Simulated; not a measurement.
# TeCu2ZnO12, a composed functional: a self-consistent calculation at fixed positions

Program: an electronic-structure code (development build), plane waves with its own PAW datasets. The cell is a known structure type with other elements put in, at an estimated volume. It was generated, and needn't be a real material.

## Input

Lengths are in Å, energies in eV and positions fractional. Keys for the starting density, mixing and convergence are left out.

```yaml
crystal:
  lattice:
    - [2.654091, 4.59702, 0.0]
    - [-2.654091, 4.59702, 0.0]
    - [0.0, 0.0, 9.704708]
  atoms:
    - { symbol: Te, position: [0.0, 0.0, 0.0] }
    - { symbol: Cu, position: [0.33333, 0.33334, 0.0] }
    - { symbol: Cu, position: [0.66667, 0.66666, 0.0] }
    - { symbol: Zn, position: [0.0, 0.0, 0.5] }
    - { symbol: O, position: [0.307, 0.693, 0.1045] }
    - { symbol: O, position: [0.0, 0.307, 0.1045] }
    - { symbol: O, position: [0.693, 0.0, 0.1045] }
    - { symbol: O, position: [0.0, 0.693, 0.8955] }
    - { symbol: O, position: [0.693, 0.307, 0.8955] }
    - { symbol: O, position: [0.307, 0.0, 0.8955] }
    - { symbol: O, position: [0.307, 0.693, 0.3769] }
    - { symbol: O, position: [0.0, 0.307, 0.3769] }
    - { symbol: O, position: [0.693, 0.0, 0.3769] }
    - { symbol: O, position: [0.0, 0.693, 0.6231] }
    - { symbol: O, position: [0.693, 0.307, 0.6231] }
    - { symbol: O, position: [0.307, 0.0, 0.6231] }
kpoints:
  mp_grid: { grid: [4, 4, 2], shift: [0.0, 0.0, 0.0] }
magnetization:
  spin_polarized: false
scf:
  occupations: { method: gaussian, width: 0.017 }
  lower_state_search: "off"
hamiltonian:
  pseudopotentials: { kind: paw }
  xc: { exchange: r2scan, correlation: pbesol }
basis:
  ecutwfc: 500
```

## Result

- Free energy: -30400.7892 eV per cell, -1900.0493 eV per atom (its zero depends on the PAW datasets)
- Energy extrapolated to zero smearing: -30400.7880 eV per cell
- Valence electrons: 138
- k-points at the start of the run: 8
- Spin: not polarised

Electrons near each atom are the smooth valence density's integral over a sphere (radii in Å: Te 1.40, Cu 1.40, Zn 1.40, O 0.95). The spheres may overlap, only waves up to 11 Å⁻¹ are summed, and the values aren't ionic charges.

| Atom | Electrons |
|---|---|
| Te 1 | 15.42 |
| Cu 2 | 18.55 |
| Cu 3 | 18.55 |
| Zn 4 | 11.72 |
| O 5 | 5.66 |
| O 6 | 5.66 |
| O 7 | 5.66 |
| O 8 | 5.66 |
| O 9 | 5.66 |
| O 10 | 5.66 |
| O 11 | 5.17 |
| O 12 | 5.17 |
| O 13 | 5.17 |
| O 14 | 5.17 |
| O 15 | 5.17 |
| O 16 | 5.17 |

Long-wave Fourier components of the smooth valence density, as its integral over the cell times exp(-iG·r), in electrons:

| h k l | d, Å | Re | Im |
|---|---|---|---|
| 0 0 1 | 9.705 | 42.7 | 0.00 |
| 0 0 2 | 4.852 | 64.5 | 0.00 |
| 0 1 0 | 4.597 | 11.4 | 0.00 |
| 1 1 0 | 4.597 | 11.4 | 0.00 |
| 1 0 0 | 4.597 | 11.4 | 0.00 |
| 0 1 1 | 4.154 | -13.9 | 0.00 |
| 0 1 -1 | 4.154 | -13.9 | 0.00 |
| 1 0 1 | 4.154 | -13.9 | 0.00 |
| 1 0 -1 | 4.154 | -13.9 | 0.00 |
| 1 1 1 | 4.154 | -13.9 | 0.00 |
| 1 1 -1 | 4.154 | -13.9 | 0.00 |
| 0 1 2 | 3.337 | 4.32 | 0.00 |
| 0 1 -2 | 3.337 | 4.32 | 0.00 |
| 1 0 2 | 3.337 | 4.32 | 0.00 |

This state isn't known to be the ground state.
